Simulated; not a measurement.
# Ge8O16, r2SCAN +U: a self-consistent calculation at fixed positions

Program: an electronic-structure code (development build), plane waves with its own PAW datasets. The cell is a crystal's, with a point defect. It was generated, and needn't be a real material.

## Input

Lengths are in Å, energies in eV and positions fractional. Keys for the starting density, mixing and convergence are left out.

```yaml
crystal:
  lattice:
    - [4.43993679, 4.43993679, 0.0]
    - [-4.43993679, 4.43993679, 0.0]
    - [0.0, 0.0, 5.86071656]
  atoms:
    - { symbol: Ge, position: [0.0, 0.011972039, 0.015270458] }
    - { symbol: Ge, position: [0.0, 0.011972039, 0.484729542] }
    - { symbol: Ge, position: [0.5, 0.5, 0.0] }
    - { symbol: Ge, position: [0.5, 0.5, 0.5] }
    - { symbol: Ge, position: [0.5, 0.0, 0.25] }
    - { symbol: Ge, position: [0.5, 0.0, 0.75] }
    - { symbol: Ge, position: [0.0, 0.5, 0.25] }
    - { symbol: Ge, position: [0.0, 0.481385969, 0.75] }
    - { symbol: O, position: [0.304, 0.0, 0.0] }
    - { symbol: O, position: [0.304, 0.0, 0.5] }
    - { symbol: O, position: [0.804, 0.5, 0.0] }
    - { symbol: O, position: [0.804, 0.5, 0.5] }
    - { symbol: O, position: [0.696, 0.0, 0.0] }
    - { symbol: O, position: [0.696, 0.0, 0.5] }
    - { symbol: O, position: [0.196, 0.5, 0.0] }
    - { symbol: O, position: [0.196, 0.5, 0.5] }
    - { symbol: O, position: [0.5, 0.696, 0.25] }
    - { symbol: O, position: [0.5, 0.696, 0.75] }
    - { symbol: O, position: [0.0, 0.196, 0.25] }
    - { symbol: O, position: [0.0, 0.196, 0.75] }
    - { symbol: O, position: [0.5, 0.304, 0.25] }
    - { symbol: O, position: [0.5, 0.304, 0.75] }
    - { symbol: O, position: [0.0, 0.804, 0.25] }
    - { symbol: O, position: [0.0, 0.804, 0.75], spin: 1.0 }
kpoints:
  mp_grid: { grid: [3, 3, 3], shift: [0.5, 0.5, 0.0] }
magnetization:
  spin_polarized: true
scf:
  occupations: { method: fermi_dirac }
hamiltonian:
  pseudopotentials: { kind: paw }
  xc: r2scan
  hubbard:
    projectors: all-electron-ortho-atomic
    sites: [{ species: O, l: p, u_eff: 7.13 }]
basis:
  ecutwfc: 500
total_charge: 1
```

## Result

- Free energy: -43489.0881 eV per cell, -1812.0453 eV per atom (its zero depends on the PAW datasets)
- Energy extrapolated to zero smearing: -43489.0881 eV per cell
- Valence electrons: 207
- k-points at the start of the run: 8
- Spin: collinear

Electrons near each atom are the smooth valence density's integral over a sphere (radii in Å: Ge 1.40, O 0.95). The spheres may overlap, only waves up to 11 Å⁻¹ are summed, and the values aren't ionic charges. The spin moments are the program's own, from other spheres that don't overlap.

| Atom | Electrons | Spin moment, μB |
|---|---|---|
| Ge 1 | 14.10 | 0.00 |
| Ge 2 | 14.10 | 0.00 |
| Ge 3 | 14.00 | 0.00 |
| Ge 4 | 14.00 | 0.00 |
| Ge 5 | 13.99 | 0.00 |
| Ge 6 | 14.00 | 0.00 |
| Ge 7 | 13.99 | 0.00 |
| Ge 8 | 14.10 | 0.00 |
| O 9 | 5.89 | 0.01 |
| O 10 | 5.89 | 0.01 |
| O 11 | 5.89 | 0.00 |
| O 12 | 5.89 | 0.00 |
| O 13 | 5.89 | 0.01 |
| O 14 | 5.89 | 0.01 |
| O 15 | 5.89 | 0.00 |
| O 16 | 5.89 | 0.00 |
| O 17 | 5.89 | 0.00 |
| O 18 | 5.89 | 0.00 |
| O 19 | 5.99 | 0.00 |
| O 20 | 5.93 | 0.00 |
| O 21 | 5.90 | 0.00 |
| O 22 | 5.90 | 0.00 |
| O 23 | 5.90 | -0.01 |
| O 24 | 5.55 | 0.85 |

Long-wave Fourier components of the smooth valence density, as its integral over the cell times exp(-iG·r), in electrons:

| h k l | d, Å | Re | Im |
|---|---|---|---|
| 0 1 0 | 6.279 | -0.12 | -3.43 |
| 1 0 0 | 6.279 | -0.31 | 0.00 |
| 0 0 1 | 5.861 | 0.00 | -2.55 |
| 1 1 0 | 4.440 | -0.08 | -3.16 |
| 1 -1 0 | 4.440 | -0.08 | 3.16 |
| 0 1 1 | 4.284 | 1.46 | -2.13 |
| 0 1 -1 | 4.284 | -1.46 | 2.13 |
| 1 0 1 | 4.284 | 0.00 | -2.36 |
| 1 0 -1 | 4.284 | 0.00 | 2.36 |
| 1 1 1 | 3.539 | 1.32 | -1.99 |
| 1 1 -1 | 3.539 | -1.32 | 1.99 |
| 1 -1 1 | 3.539 | -1.32 | -1.99 |
| 1 -1 -1 | 3.539 | 1.32 | 1.99 |
| 0 2 0 | 3.139 | 84.4 | -0.86 |

This state isn't known to be the ground state.
